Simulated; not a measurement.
# O2Ho2Se, a composed functional: a self-consistent calculation at fixed positions

Program: an electronic-structure code (development build), plane waves with its own PAW datasets. The cell matches entry 2310836 of the Crystallography Open Database, at 1.036 times its volume per atom.

## Input

Lengths are in Å, energies in eV and positions fractional. Keys for the starting density, mixing and convergence are left out.

```yaml
crystal:
  lattice:
    - [3.852215, 0.0, 0.0]
    - [-1.926108, 3.336118, 0.0]
    - [0.0, 0.0, 6.846359]
  atoms:
    - { symbol: O, position: [0.3333, 0.6667, 0.62] }
    - { symbol: O, position: [0.6667, 0.3333, 0.38] }
    - { symbol: Ho, position: [0.3333, 0.6667, 0.29], spin: -4.0 }
    - { symbol: Ho, position: [0.6667, 0.3333, 0.71], spin: 4.0 }
    - { symbol: Se, position: [0.0, 0.0, 0.0] }
kpoints:
  mp_grid: { grid: [5, 5, 3], shift: [0, 0, 0] }
magnetization:
  spin_polarized: true
scf:
  occupations: { method: fermi_dirac }
hamiltonian:
  pseudopotentials: { kind: paw }
  xc:
    exchange: pbe
    correlation: pbe
    exx: [{ coeff: 0.172, omega: 0.526 }, { coeff: 0.037 }]
basis:
  ecutwfc: 420
```

## Result

- Free energy: -29253.6904 eV per cell, -5850.7381 eV per atom (its zero depends on the PAW datasets)
- Energy extrapolated to zero smearing: -29253.6904 eV per cell
- Valence electrons: 70
- k-points at the start of the run: 24
- Spin: collinear
- Total spin moment of the cell: about 0.0 μB

Electrons near each atom are the smooth valence density's integral over a sphere (radii in Å: O 0.95, Ho 1.40, Se 1.40). The spheres may overlap, only waves up to 11 Å⁻¹ are summed, and the values aren't ionic charges. The spin moments are the program's own, from other spheres that don't overlap.

| Atom | Electrons | Spin moment, μB |
|---|---|---|
| O 1 | 5.73 | -0.01 |
| O 2 | 5.73 | 0.01 |
| Ho 3 | 18.82 | -3.94 |
| Ho 4 | 18.82 | 3.94 |
| Se 5 | 15.22 | 0.00 |

Long-wave Fourier components of the smooth valence density, as its integral over the cell times exp(-iG·r), in electrons:

| h k l | d, Å | Re | Im |
|---|---|---|---|
| 0 0 1 | 6.846 | -2.89 | 0.00 |
| 0 0 2 | 3.423 | -13.0 | 0.00 |
| 1 0 0 | 3.336 | -7.60 | 0.00 |
| 0 1 0 | 3.336 | -7.60 | 0.00 |
| 1 -1 0 | 3.336 | -7.62 | 0.00 |
| 1 0 1 | 2.999 | 0.64 | 0.00 |
| 1 0 -1 | 2.999 | 34.7 | 0.00 |
| 0 1 1 | 2.999 | 34.7 | 0.00 |
| 0 1 -1 | 2.999 | 0.64 | 0.00 |
| 1 -1 1 | 2.999 | 34.7 | 0.00 |
| 1 -1 -1 | 2.999 | 0.65 | 0.00 |
| 1 0 2 | 2.389 | 21.6 | 0.00 |
| 1 0 -2 | 2.389 | 15.9 | 0.00 |
| 0 1 2 | 2.389 | 15.9 | 0.00 |

This state isn't known to be the ground state. An open f shell has many self-consistent states, and a run often ends in a higher one.
